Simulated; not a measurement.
# K2TeBr6, PBEsol: a self-consistent calculation at fixed positions

Program: an electronic-structure code (development build), plane waves with its own PAW datasets. The cell is strained, with displaced atoms. It was generated, and needn't be a real material.

## Input

Lengths are in Å, energies in eV and positions fractional. Keys for the starting density, mixing and convergence are left out.

```yaml
crystal:
  lattice:
    - [-0.11901, 5.182322, 5.524142]
    - [5.372208, 0.021568, 5.383564]
    - [5.395542, 5.065078, -0.001766]
  atoms:
    - { symbol: K, position: [0.256465, 0.252847, 0.238336] }
    - { symbol: K, position: [0.757269, 0.758772, 0.764306] }
    - { symbol: Te, position: [0.973424, 0.996061, 0.996447] }
    - { symbol: Br, position: [0.744909, 0.251309, 0.269154] }
    - { symbol: Br, position: [0.278513, 0.765796, 0.227723] }
    - { symbol: Br, position: [0.234182, 0.754255, 0.741596] }
    - { symbol: Br, position: [0.769542, 0.26783, 0.738363] }
    - { symbol: Br, position: [0.264267, 0.230076, 0.769542] }
    - { symbol: Br, position: [0.73914, 0.74554, 0.241368] }
kpoints:
  mp_grid: { grid: [3, 3, 3], shift: [0.5, 0.0, 0.5] }
magnetization:
  spin_polarized: false
scf:
  occupations: { method: fermi_dirac }
  lower_state_search: "off"
hamiltonian:
  pseudopotentials: { kind: paw }
  xc: pbesol
basis:
  ecutwfc: 420
```

## Result

- Free energy: -26360.7067 eV per cell, -2928.9674 eV per atom (its zero depends on the PAW datasets)
- Energy extrapolated to zero smearing: -26360.7066 eV per cell
- Valence electrons: 76
- k-points at the start of the run: 14
- Spin: not polarised

Electrons near each atom are the smooth valence density's integral over a sphere (radii in Å: K 1.40, Te 1.40, Br 1.40). The spheres may overlap, only waves up to 11 Å⁻¹ are summed, and the values aren't ionic charges.

| Atom | Electrons |
|---|---|
| K 1 | 7.77 |
| K 2 | 7.78 |
| Te 3 | 13.94 |
| Br 4 | 6.00 |
| Br 5 | 6.05 |
| Br 6 | 6.02 |
| Br 7 | 6.16 |
| Br 8 | 6.01 |
| Br 9 | 6.04 |

Long-wave Fourier components of the smooth valence density, as its integral over the cell times exp(-iG·r), in electrons:

| h k l | d, Å | Re | Im |
|---|---|---|---|
| 1 0 0 | 6.298 | 12.6 | 2.13 |
| 1 1 1 | 6.119 | 9.19 | 2.60 |
| 0 0 1 | 6.112 | 15.2 | 0.23 |
| 0 1 0 | 6.085 | 14.4 | 0.38 |
| 1 1 0 | 5.452 | 8.96 | 0.71 |
| 0 1 1 | 5.441 | 9.55 | 2.29 |
| 1 0 1 | 5.111 | 8.77 | 3.45 |
| 1 0 -1 | 3.902 | 14.4 | -1.93 |
| 1 2 1 | 3.803 | 14.0 | -1.75 |
| 2 1 1 | 3.778 | 14.1 | 5.40 |
| 1 -1 0 | 3.759 | 14.5 | 0.49 |
| 1 1 2 | 3.693 | 14.0 | 1.89 |
| 0 1 -1 | 3.681 | 14.8 | 0.63 |
| 2 1 0 | 3.321 | 9.91 | 3.73 |

This state isn't known to be the ground state.
